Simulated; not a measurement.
# NbNd, a composed functional: a self-consistent calculation at fixed positions

Program: an electronic-structure code (development build), plane waves with its own PAW datasets. The cell is a known structure type with other elements put in, then strained and with its atoms displaced. It was generated, and needn't be a real material.

## Input

Lengths are in Å, energies in eV and positions fractional. Keys for the starting density, mixing and convergence are left out.

```yaml
crystal:
  lattice:
    - [3.788778, 0.028153, -0.053008]
    - [0.028153, 3.820849, 0.03342]
    - [-0.053008, 0.03342, 3.764057]
  atoms:
    - { symbol: Nb, position: [0.965611, 0.98731, 0.990005] }
    - { symbol: Nd, position: [0.51467, 0.514336, 0.607812] }
kpoints:
  mp_grid: { grid: [5, 5, 5], shift: [0.0, 0.0, 0.5] }
magnetization:
  spin_polarized: false
scf:
  occupations: { method: fermi_dirac }
  lower_state_search: standard
hamiltonian:
  pseudopotentials: { kind: paw }
  xc: { exchange: r2scan, correlation: pbe }
basis:
  ecutwfc: 500
```

## Result

- Free energy: -11902.6770 eV per cell, -5951.3385 eV per atom (its zero depends on the PAW datasets)
- Energy extrapolated to zero smearing: -11902.5179 eV per cell
- Valence electrons: 27
- k-points at the start of the run: 63
- Spin: not polarised

Electrons near each atom are the smooth valence density's integral over a sphere (radii in Å: Nb 1.40, Nd 1.40). The spheres may overlap, only waves up to 11 Å⁻¹ are summed, and the values aren't ionic charges.

| Atom | Electrons |
|---|---|
| Nb 1 | 11.13 |
| Nd 2 | 11.64 |

Long-wave Fourier components of the smooth valence density, as its integral over the cell times exp(-iG·r), in electrons:

| h k l | d, Å | Re | Im |
|---|---|---|---|
| 0 1 0 | 3.820 | 0.04 | 1.44 |
| 1 0 0 | 3.787 | -0.12 | 2.59 |
| 0 0 1 | 3.763 | 1.87 | 5.78 |
| 1 1 0 | 2.710 | 11.2 | 0.71 |
| 1 0 -1 | 2.708 | 10.6 | 4.01 |
| 0 1 1 | 2.705 | 9.86 | -3.05 |
| 1 -1 0 | 2.669 | 11.2 | 0.79 |
| 0 1 -1 | 2.657 | 10.3 | 3.13 |
| 1 0 1 | 2.632 | 9.30 | -2.19 |
| 1 -1 -1 | 2.211 | 1.31 | -2.17 |
| 1 1 -1 | 2.207 | 0.81 | -0.86 |
| 1 1 1 | 2.191 | 1.50 | 4.47 |
| 1 -1 1 | 2.144 | 1.21 | 3.22 |
| 0 2 0 | 1.910 | 6.03 | 0.05 |

This state isn't known to be the ground state.
